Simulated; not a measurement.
# PdRbBr6, r2SCAN: a self-consistent calculation at fixed positions

Program: an electronic-structure code (development build), plane waves with its own PAW datasets. The cell is a crystal's, with a point defect. It was generated, and needn't be a real material.

## Input

Lengths are in Å, energies in eV and positions fractional. Keys for the starting density, mixing and convergence are left out.

```yaml
crystal:
  lattice:
    - [0.103831, 4.99214, 5.028069]
    - [5.248846, -0.056312, 5.188213]
    - [5.178324, 5.08176, 0.014211]
  atoms:
    - { symbol: Pd, position: [0.010706, 0.985318, 0.002354] }
    - { symbol: Rb, position: [0.759005, 0.747499, 0.742637] }
    - { symbol: Br, position: [0.745301, 0.254934, 0.256319] }
    - { symbol: Br, position: [0.24525, 0.747912, 0.269477] }
    - { symbol: Br, position: [0.246007, 0.747671, 0.744915] }
    - { symbol: Br, position: [0.753325, 0.257081, 0.743238] }
    - { symbol: Br, position: [0.254098, 0.239989, 0.75577] }
    - { symbol: Br, position: [0.749872, 0.747715, 0.248846] }
kpoints:
  mp_grid: { grid: [3, 3, 3], shift: [0.5, 0.0, 0.5] }
magnetization:
  spin_polarized: false
scf:
  occupations: { method: cold, width: 0.2821 }
  lower_state_search: "off"
hamiltonian:
  pseudopotentials: { kind: paw }
  xc: r2scan
total_charge: -1
basis:
  ecutwfc: 500
```

## Result

- Free energy: -27023.3404 eV per cell, -3377.9175 eV per atom (its zero depends on the PAW datasets)
- Energy extrapolated to zero smearing: -27023.4037 eV per cell
- Valence electrons: 70
- k-points at the start of the run: 14
- Spin: not polarised

Electrons near each atom are the smooth valence density's integral over a sphere (radii in Å: Pd 1.40, Rb 1.40, Br 1.40). The spheres may overlap, only waves up to 11 Å⁻¹ are summed, and the values aren't ionic charges.

| Atom | Electrons |
|---|---|
| Pd 1 | 17.13 |
| Rb 2 | 7.47 |
| Br 3 | 6.02 |
| Br 4 | 6.07 |
| Br 5 | 6.06 |
| Br 6 | 6.03 |
| Br 7 | 6.06 |
| Br 8 | 6.06 |

Long-wave Fourier components of the smooth valence density, as its integral over the cell times exp(-iG·r), in electrons:

| h k l | d, Å | Re | Im |
|---|---|---|---|
| 0 1 0 | 6.009 | 15.4 | 8.43 |
| 1 1 1 | 5.920 | 14.8 | -6.77 |
| 0 0 1 | 5.901 | 14.4 | 6.71 |
| 1 0 0 | 5.763 | 16.2 | 5.82 |
| 0 1 1 | 5.159 | 18.8 | 0.57 |
| 1 1 0 | 5.097 | 18.8 | 0.46 |
| 1 0 1 | 5.063 | 18.7 | -0.84 |
| 1 2 1 | 3.689 | 10.3 | 0.50 |
| 0 1 -1 | 3.645 | 10.3 | 0.61 |
| 1 1 2 | 3.627 | 10.4 | 0.80 |
| 1 -1 0 | 3.601 | 10.1 | -3.26 |
| 1 0 -1 | 3.566 | 10.2 | -1.12 |
| 2 1 1 | 3.542 | 10.2 | -0.33 |
| 0 2 1 | 3.134 | 12.9 | -2.40 |

This state isn't known to be the ground state.
